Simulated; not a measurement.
# Tb2As4Mn2, PBE: a self-consistent calculation at fixed positions

Program: an electronic-structure code (development build), plane waves with its own PAW datasets. The cell is a known structure type with other elements put in, at an estimated volume. It was generated, and needn't be a real material.

## Input

Lengths are in Å, energies in eV and positions fractional. Keys for the starting density, mixing and convergence are left out.

```yaml
crystal:
  lattice:
    - [3.9480945, 0.0, 0.0]
    - [0.0, 3.9480945, 0.0]
    - [0.0, 0.0, 10.02052937]
  atoms:
    - { symbol: Tb, position: [0.25, 0.25, 0.23803] }
    - { symbol: Tb, position: [0.75, 0.75, 0.76197] }
    - { symbol: As, position: [0.75, 0.25, 0.0] }
    - { symbol: As, position: [0.25, 0.75, 0.0] }
    - { symbol: As, position: [0.75, 0.75, 0.34006] }
    - { symbol: As, position: [0.25, 0.25, 0.65994] }
    - { symbol: Mn, position: [0.75, 0.25, 0.5] }
    - { symbol: Mn, position: [0.25, 0.75, 0.5] }
kpoints:
  mp_grid: { grid: [5, 5, 2], shift: [0.5, 0.5, 0.5] }
magnetization:
  spin_polarized: true
scf:
  occupations: { method: fermi_dirac, width: 0.0462 }
hamiltonian:
  pseudopotentials: { kind: paw }
  xc: pbe
basis:
  ecutwfc: 420
```

## Result

- Free energy: -47116.0107 eV per cell, -5889.5013 eV per atom (its zero depends on the PAW datasets)
- Energy extrapolated to zero smearing: -47115.9673 eV per cell
- Valence electrons: 128
- k-points at the start of the run: 25 (the crystal's symmetry wasn't imposed)
- Spin: collinear
- Total spin moment of the cell: about 0.0 μB

Electrons near each atom are the smooth valence density's integral over a sphere (radii in Å: Tb 1.40, As 1.40, Mn 1.40). The spheres may overlap, only waves up to 11 Å⁻¹ are summed, and the values aren't ionic charges. The spin moments are the program's own, from other spheres that don't overlap.

| Atom | Electrons | Spin moment, μB |
|---|---|---|
| Tb 1 | 16.78 | 5.82 |
| Tb 2 | 16.78 | -5.82 |
| As 3 | 13.98 | 0.03 |
| As 4 | 13.98 | -0.03 |
| As 5 | 14.33 | -0.01 |
| As 6 | 14.33 | 0.01 |
| Mn 7 | 14.48 | 2.98 |
| Mn 8 | 14.48 | -2.98 |

Long-wave Fourier components of the smooth valence density, as its integral over the cell times exp(-iG·r), in electrons:

| h k l | d, Å | Re | Im |
|---|---|---|---|
| 0 0 1 | 10.021 | -12.8 | 0.00 |
| 0 0 2 | 5.010 | 10.2 | 0.00 |
| 0 1 1 | 3.673 | -7.25 | 0.00 |
| 0 1 -1 | 3.673 | 7.25 | 0.00 |
| 1 0 1 | 3.673 | -7.24 | 0.00 |
| 1 0 -1 | 3.673 | 7.24 | 0.00 |
| 0 0 3 | 3.340 | 15.1 | 0.00 |
| 0 1 2 | 3.101 | -22.1 | 0.00 |
| 0 1 -2 | 3.101 | 22.1 | 0.00 |
| 1 0 2 | 3.101 | -22.2 | 0.00 |
| 1 0 -2 | 3.101 | 22.2 | 0.00 |
| 1 1 0 | 2.792 | -1.93 | 0.00 |
| 1 -1 0 | 2.792 | 1.93 | 0.00 |
| 1 1 1 | 2.689 | 7.72 | 0.00 |

This state isn't known to be the ground state. An open f shell has many self-consistent states, and a run often ends in a higher one.
